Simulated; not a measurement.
# NbRh3, HSE06: a self-consistent calculation at fixed positions

Program: an electronic-structure code (development build), plane waves with its own PAW datasets. The cell matches entry 1539040 of the Crystallography Open Database, at 1.009 times its volume per atom.

## Input

Lengths are in Å, energies in eV and positions fractional. Keys for the starting density, mixing and convergence are left out.

```yaml
crystal:
  lattice:
    - [3.86903896, 0.0, 0.0]
    - [0.0, 3.86903896, 0.0]
    - [0.0, 0.0, 3.86903896]
  atoms:
    - { symbol: Nb, position: [0.0, 0.0, 0.0] }
    - { symbol: Rh, position: [0.0, 0.5, 0.5] }
    - { symbol: Rh, position: [0.5, 0.0, 0.5] }
    - { symbol: Rh, position: [0.5, 0.5, 0.0] }
kpoints:
  mp_grid: { grid: [3, 3, 3], shift: [0, 0, 0] }
magnetization:
  spin_polarized: false
scf:
  occupations: { method: fermi_dirac }
hamiltonian:
  pseudopotentials: { kind: paw }
  xc: hse06
basis:
  ecutwfc: 420
```

## Result

The hybrid ran on the mesh above. Its free energy and density were then corrected to a 5×5×5 mesh, by adding the change that a PBE run showed between the two meshes.

- Free energy: -23771.0862 eV per cell, -5942.7715 eV per atom (its zero depends on the PAW datasets)
- Valence electrons: 64
- k-points at the start of the run: 4
- Spin: not polarised

Electrons near each atom are the smooth valence density's integral over a sphere (radii in Å: Nb 1.40, Rh 1.40). The spheres may overlap, only waves up to 11 Å⁻¹ are summed, and the values aren't ionic charges.

| Atom | Electrons |
|---|---|
| Nb 1 | 11.35 |
| Rh 2 | 16.53 |
| Rh 3 | 16.53 |
| Rh 4 | 16.53 |

Long-wave Fourier components of the smooth valence density, as its integral over the cell times exp(-iG·r), in electrons:

| h k l | d, Å | Re | Im |
|---|---|---|---|
| 0 0 1 | 3.869 | -4.29 | 0.00 |
| 0 1 0 | 3.869 | -4.29 | 0.00 |
| 1 0 0 | 3.869 | -4.29 | 0.00 |
| 0 1 1 | 2.736 | -3.86 | 0.00 |
| 0 1 -1 | 2.736 | -3.86 | 0.00 |
| 1 0 1 | 2.736 | -3.86 | 0.00 |
| 1 0 -1 | 2.736 | -3.86 | 0.00 |
| 1 1 0 | 2.736 | -3.86 | 0.00 |
| 1 -1 0 | 2.736 | -3.86 | 0.00 |
| 1 1 1 | 2.234 | 27.7 | 0.00 |
| 1 1 -1 | 2.234 | 27.7 | 0.00 |
| 1 -1 1 | 2.234 | 27.7 | 0.00 |
| 1 -1 -1 | 2.234 | 27.7 | 0.00 |
| 0 0 2 | 1.935 | 22.3 | 0.00 |

This state isn't known to be the ground state.
